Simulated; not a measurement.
# Ni2O4, PBEsol: a self-consistent calculation at fixed positions

Program: an electronic-structure code (development build), plane waves with its own PAW datasets. The cell is a known structure type with other elements put in, at an estimated volume. It was generated, and needn't be a real material.

## Input

Lengths are in Å, energies in eV and positions fractional. Keys for the starting density, mixing and convergence are left out.

```yaml
crystal:
  lattice:
    - [4.425696, 0.0, 0.0]
    - [0.0, 4.425696, 0.0]
    - [0.0, 0.0, 2.850595]
  atoms:
    - { symbol: Ni, position: [0.0, 0.0, 0.0] }
    - { symbol: Ni, position: [0.5, 0.5, 0.5] }
    - { symbol: O, position: [0.306, 0.306, 0.0] }
    - { symbol: O, position: [0.194, 0.806, 0.5] }
    - { symbol: O, position: [0.694, 0.694, 0.0] }
    - { symbol: O, position: [0.806, 0.194, 0.5] }
kpoints:
  mp_grid: { grid: [4, 4, 6], shift: [0.5, 0.5, 0.0] }
magnetization:
  spin_polarized: true
  magnetic_field: -34.23
scf:
  occupations: { method: cold, width: 0.2234 }
hamiltonian:
  pseudopotentials: { kind: paw }
  xc: pbesol
basis:
  ecutwfc: 420
```

## Result

- Free energy: -13846.8333 eV per cell, -2307.8055 eV per atom (its zero depends on the PAW datasets)
- Energy extrapolated to zero smearing: -13846.8303 eV per cell
- Valence electrons: 60
- k-points at the start of the run: 12
- Spin: collinear
- Total spin moment of the cell: about -1.6 μB

Electrons near each atom are the smooth valence density's integral over a sphere (radii in Å: Ni 1.38, O 0.95). The spheres may overlap, only waves up to 11 Å⁻¹ are summed, and the values aren't ionic charges. The spin moments are the program's own, from other spheres that don't overlap.

| Atom | Electrons | Spin moment, μB |
|---|---|---|
| Ni 1 | 18.87 | -0.37 |
| Ni 2 | 18.87 | -0.37 |
| O 3 | 5.58 | -0.19 |
| O 4 | 5.58 | -0.19 |
| O 5 | 5.58 | -0.19 |
| O 6 | 5.58 | -0.19 |

Long-wave Fourier components of the smooth valence density, as the integral over the cell of the density times exp(-iG·r), in electrons:

| h k l | d, Å | Re | Im |
|---|---|---|---|
| 1 1 0 | 3.129 | 29.2 | 0.00 |
| 1 -1 0 | 3.129 | 29.2 | 0.00 |
| 0 1 1 | 2.397 | 18.6 | 0.00 |
| 0 1 -1 | 2.397 | 18.6 | 0.00 |
| 1 0 1 | 2.397 | 18.6 | 0.00 |
| 1 0 -1 | 2.397 | 18.6 | 0.00 |
| 0 2 0 | 2.213 | 12.3 | 0.00 |
| 2 0 0 | 2.213 | 12.3 | 0.00 |
| 1 1 1 | 2.107 | -11.1 | 0.00 |
| 1 1 -1 | 2.107 | -11.1 | 0.00 |
| 1 -1 1 | 2.107 | 11.1 | 0.00 |
| 1 -1 -1 | 2.107 | 11.1 | 0.00 |
| 1 2 0 | 1.979 | 7.11 | 0.00 |
| 1 -2 0 | 1.979 | -7.11 | 0.00 |

This state isn't known to be the ground state.
